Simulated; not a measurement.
# S2CuTi, ωPBEh: a self-consistent calculation at fixed positions

Program: an electronic-structure code (development build), plane waves with its own PAW datasets. The cell is a known structure type with other elements put in, at an estimated volume. It was generated, and needn't be a real material.

## Input

Lengths are in Å, energies in eV and positions fractional. Keys for the starting density, mixing and convergence are left out.

```yaml
crystal:
  lattice:
    - [1.75826628, 3.04540585, 0.0]
    - [-1.75826628, 3.04540585, 0.0]
    - [0.0, -2.03026724, 6.29044179]
  atoms:
    - { symbol: S, position: [0.735, 0.735, 0.205] }
    - { symbol: S, position: [0.2579, 0.2579, 0.7737] }
    - { symbol: Cu, position: [0.8517, 0.8517, 0.5551], spin: 1.0 }
    - { symbol: Ti, position: [0.0, 0.0, 0.0], spin: 1.0 }
kpoints:
  mp_grid: { grid: [6, 6, 3], shift: [0, 0, 0] }
magnetization:
  spin_polarized: true
scf:
  occupations: { method: fermi_dirac }
hamiltonian:
  pseudopotentials: { kind: paw }
  xc: wpbeh
basis:
  ecutwfc: 420
```

## Result

- Free energy: -10935.1478 eV per cell, -2733.7870 eV per atom (its zero depends on the PAW datasets)
- Energy extrapolated to zero smearing: -10935.1466 eV per cell
- Valence electrons: 43
- k-points at the start of the run: 34
- Spin: collinear
- Total spin moment of the cell: about 1.0 μB

Electrons near each atom are the smooth valence density's integral over a sphere (radii in Å: S 1.32, Cu 1.40, Ti 1.40). The spheres may overlap, only waves up to 11 Å⁻¹ are summed, and the values aren't ionic charges. The spin moments are the program's own, from other spheres that don't overlap.

| Atom | Electrons | Spin moment, μB |
|---|---|---|
| S 1 | 5.62 | -0.01 |
| S 2 | 5.58 | 0.00 |
| Cu 3 | 18.62 | 0.01 |
| Ti 4 | 11.06 | 0.73 |

Long-wave Fourier components of the smooth valence density, as its integral over the cell times exp(-iG·r), in electrons:

| h k l | d, Å | Re | Im |
|---|---|---|---|
| 0 0 1 | 6.290 | -4.13 | 6.11 |
| 0 0 2 | 3.145 | 13.8 | -10.2 |
| 0 1 0 | 3.006 | 15.6 | 11.7 |
| 1 1 -1 | 3.006 | 15.5 | -11.7 |
| 1 0 0 | 3.006 | 15.6 | 11.7 |
| 0 1 -1 | 2.898 | -2.02 | -13.6 |
| 1 1 0 | 2.898 | -2.12 | 13.6 |
| 1 0 -1 | 2.898 | -2.02 | -13.6 |
| 0 1 1 | 2.559 | -1.33 | -7.12 |
| 1 1 -2 | 2.559 | -1.31 | 7.12 |
| 1 0 1 | 2.559 | -1.33 | -7.12 |
| 0 1 -2 | 2.370 | 4.07 | 13.0 |
| 1 1 1 | 2.370 | 3.90 | -13.0 |
| 1 0 -2 | 2.370 | 4.07 | 13.0 |

This state isn't known to be the ground state. A hybrid can settle in a wrong state on a partly filled d or f shell, so these values are doubtful.
